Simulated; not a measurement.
# CeTiSe3, r2SCAN: a self-consistent calculation at fixed positions

Program: an electronic-structure code (development build), plane waves with its own PAW datasets. The cell is a known structure type with other elements put in, at an estimated volume. It was generated, and needn't be a real material.

## Input

Lengths are in Å, energies in eV and positions fractional. Keys for the starting density, mixing and convergence are left out.

```yaml
crystal:
  lattice:
    - [4.770347, 0.0, 0.0]
    - [0.0, 4.770347, 0.0]
    - [0.0, 0.0, 4.770347]
  atoms:
    - { symbol: Ce, position: [0.5, 0.5, 0.5] }
    - { symbol: Ti, position: [0.0, 0.0, 0.0] }
    - { symbol: Se, position: [0.5, 0.0, 0.0] }
    - { symbol: Se, position: [0.0, 0.5, 0.0] }
    - { symbol: Se, position: [0.0, 0.0, 0.5] }
kpoints:
  mp_grid: { grid: [4, 4, 4], shift: [0.5, 0.5, 0.5] }
magnetization:
  spin_polarized: false
scf:
  occupations: { method: methfessel_paxton, width: 0.0881 }
hamiltonian:
  pseudopotentials: { kind: paw }
  xc: r2scan
basis:
  ecutwfc: 500
```

## Result

- Free energy: -25534.7753 eV per cell, -5106.9551 eV per atom (its zero depends on the PAW datasets)
- Energy extrapolated to zero smearing: -25534.7762 eV per cell
- Valence electrons: 72
- k-points at the start of the run: 32 (the crystal's symmetry wasn't imposed)
- Spin: not polarised

Electrons near each atom are the smooth valence density's integral over a sphere (radii in Å: Ce 1.40, Ti 1.40, Se 1.40). The spheres may overlap, only waves up to 11 Å⁻¹ are summed, and the values aren't ionic charges.

| Atom | Electrons |
|---|---|
| Ce 1 | 9.13 |
| Ti 2 | 11.51 |
| Se 3 | 15.33 |
| Se 4 | 15.33 |
| Se 5 | 15.33 |

Long-wave Fourier components of the smooth valence density, as its integral over the cell times exp(-iG·r), in electrons:

| h k l | d, Å | Re | Im |
|---|---|---|---|
| 0 0 1 | 4.770 | 15.4 | 0.00 |
| 0 1 0 | 4.770 | 15.4 | 0.00 |
| 1 0 0 | 4.770 | 15.4 | 0.00 |
| 0 1 1 | 3.373 | 1.56 | 0.00 |
| 0 1 -1 | 3.373 | 1.56 | 0.00 |
| 1 0 1 | 3.373 | 1.56 | 0.00 |
| 1 0 -1 | 3.373 | 1.56 | 0.00 |
| 1 1 0 | 3.373 | 1.56 | 0.00 |
| 1 -1 0 | 3.373 | 1.56 | 0.00 |
| 1 1 1 | 2.754 | -28.1 | 0.00 |
| 1 1 -1 | 2.754 | -28.1 | 0.00 |
| 1 -1 1 | 2.754 | -28.1 | 0.00 |
| 1 -1 -1 | 2.754 | -28.1 | 0.00 |
| 0 0 2 | 2.385 | 36.3 | 0.00 |

This state isn't known to be the ground state.
